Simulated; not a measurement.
# Ga4Cu2, r2SCAN: a self-consistent calculation at fixed positions

Program: an electronic-structure code (development build), plane waves with its own PAW datasets. The cell is strained, with displaced atoms. It was generated, and needn't be a real material.

## Input

Lengths are in Å, energies in eV and positions fractional. Keys for the starting density, mixing and convergence are left out.

```yaml
crystal:
  lattice:
    - [5.700006, -0.002584, -0.182226]
    - [-0.001292, 2.74975, -0.012215]
    - [2.662014, -0.026494, 5.701949]
  atoms:
    - { symbol: Ga, position: [0.125968, 0.519944, 0.2671] }
    - { symbol: Ga, position: [0.62704, 0.492758, 0.255113] }
    - { symbol: Ga, position: [0.421012, 0.48513, 0.701938] }
    - { symbol: Ga, position: [0.897403, 0.440744, 0.718325] }
    - { symbol: Cu, position: [0.979116, 0.997557, 0.000273] }
    - { symbol: Cu, position: [0.483102, 0.005323, 0.014929] }
kpoints:
  mp_grid: { grid: [4, 7, 3], shift: [0.5, 0.0, 0.0] }
magnetization:
  spin_polarized: false
scf:
  occupations: { method: fermi_dirac }
  lower_state_search: "off"
hamiltonian:
  pseudopotentials: { kind: paw }
  xc: r2scan
basis:
  ecutwfc: 500
```

## Result

- Free energy: -28423.5359 eV per cell, -4737.2560 eV per atom (its zero depends on the PAW datasets)
- Energy extrapolated to zero smearing: -28423.5053 eV per cell
- Valence electrons: 90
- k-points at the start of the run: 42
- Spin: not polarised

Electrons near each atom are the smooth valence density's integral over a sphere (radii in Å: Ga 1.40, Cu 1.40). The spheres may overlap, only waves up to 11 Å⁻¹ are summed, and the values aren't ionic charges.

| Atom | Electrons |
|---|---|
| Ga 1 | 12.19 |
| Ga 2 | 12.28 |
| Ga 3 | 12.06 |
| Ga 4 | 12.14 |
| Cu 5 | 18.87 |
| Cu 6 | 18.92 |

Long-wave Fourier components of the smooth valence density, as its integral over the cell times exp(-iG·r), in electrons:

| h k l | d, Å | Re | Im |
|---|---|---|---|
| 0 0 1 | 5.784 | 27.6 | -2.36 |
| 1 0 0 | 5.242 | -0.90 | 1.89 |
| 1 0 1 | 4.981 | -0.98 | 2.22 |
| 1 0 -1 | 3.292 | 1.85 | 0.26 |
| 1 0 2 | 3.101 | 0.53 | 4.15 |
| 0 0 2 | 2.892 | -4.60 | -8.77 |
| 2 0 1 | 2.845 | -6.98 | 10.1 |
| 0 1 0 | 2.750 | -5.90 | -3.53 |
| 2 0 0 | 2.621 | 33.1 | 4.76 |
| 0 1 -1 | 2.492 | 27.2 | 0.74 |
| 2 0 2 | 2.491 | 29.7 | 3.57 |
| 0 1 1 | 2.475 | 35.5 | 0.18 |
| 1 1 0 | 2.438 | 3.32 | -0.52 |
| 1 -1 0 | 2.432 | -1.28 | -0.36 |

This state isn't known to be the ground state.
